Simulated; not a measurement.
# Pt4Hg2Se6, a composed functional: a self-consistent calculation at fixed positions

Program: an electronic-structure code (development build), plane waves with its own PAW datasets. The cell is a known structure type with other elements put in, at an estimated volume, with no exact symmetry. It was generated, and needn't be a real material.

## Input

Lengths are in Å, energies in eV and positions fractional. Keys for the starting density, mixing and convergence are left out.

```yaml
crystal:
  lattice:
    - [7.37878856, -0.16628668, -0.00567944]
    - [-0.16628668, 7.31441758, 0.10354501]
    - [-0.00409342, 0.07462519, 5.27544818]
  atoms:
    - { symbol: Pt, position: [0.010128, 0.006211, 0.008611] }
    - { symbol: Pt, position: [0.479317, 0.998935, 0.968196] }
    - { symbol: Pt, position: [0.993583, 0.509742, 0.008688] }
    - { symbol: Pt, position: [0.517869, 0.516286, 0.010018] }
    - { symbol: Hg, position: [0.333319, 0.636752, 0.395072] }
    - { symbol: Hg, position: [0.691443, 0.347238, 0.620427] }
    - { symbol: Se, position: [0.831491, 0.194401, 0.245722] }
    - { symbol: Se, position: [0.815195, 0.656065, 0.234912] }
    - { symbol: Se, position: [0.361736, 0.199148, 0.24439] }
    - { symbol: Se, position: [0.17296, 0.809433, 0.787944] }
    - { symbol: Se, position: [0.658858, 0.836344, 0.729152] }
    - { symbol: Se, position: [0.18325, 0.346117, 0.708363] }
kpoints:
  mp_grid: { grid: [3, 3, 4], shift: [0.0, 0.0, 0.5] }
magnetization:
  spin_polarized: false
scf:
  occupations: { method: fermi_dirac, width: 0.0172 }
  lower_state_search: "off"
hamiltonian:
  pseudopotentials: { kind: paw }
  xc: { exchange: slater, correlation: vwn5 }
basis:
  ecutwfc: 420
```

## Result

- Free energy: -108327.0969 eV per cell, -9027.2581 eV per atom (its zero depends on the PAW datasets)
- Energy extrapolated to zero smearing: -108327.0923 eV per cell
- Valence electrons: 208
- k-points at the start of the run: 18
- Spin: not polarised

Electrons near each atom are the smooth valence density's integral over a sphere (radii in Å: Pt 1.40, Hg 1.40, Se 1.40). The spheres may overlap, only waves up to 11 Å⁻¹ are summed, and the values aren't ionic charges.

| Atom | Electrons |
|---|---|
| Pt 1 | 16.99 |
| Pt 2 | 17.07 |
| Pt 3 | 17.15 |
| Pt 4 | 16.74 |
| Hg 5 | 18.54 |
| Hg 6 | 18.55 |
| Se 7 | 15.02 |
| Se 8 | 15.26 |
| Se 9 | 14.95 |
| Se 10 | 15.07 |
| Se 11 | 15.03 |
| Se 12 | 14.82 |

Long-wave Fourier components of the smooth valence density, as the integral over the cell of the density times exp(-iG·r), in electrons:

| h k l | d, Å | Re | Im |
|---|---|---|---|
| 1 0 0 | 7.373 | -7.06 | 1.54 |
| 0 1 0 | 7.307 | -16.2 | -0.41 |
| 1 -1 0 | 5.311 | -4.83 | -1.08 |
| 0 0 1 | 5.274 | 34.4 | 0.77 |
| 1 1 0 | 5.076 | 6.10 | -3.27 |
| 0 1 1 | 4.335 | 6.17 | 12.8 |
| 1 0 -1 | 4.291 | 4.86 | 1.17 |
| 1 0 1 | 4.288 | 19.1 | -1.93 |
| 0 1 -1 | 4.220 | 25.9 | -0.31 |
| 1 -1 -1 | 3.782 | 12.8 | -5.65 |
| 1 -1 1 | 3.704 | 0.01 | -19.9 |
| 1 1 1 | 3.693 | -13.6 | -8.41 |
| 2 0 0 | 3.687 | -4.45 | 3.77 |
| 0 2 0 | 3.653 | 0.87 | -1.57 |

This state isn't known to be the ground state.
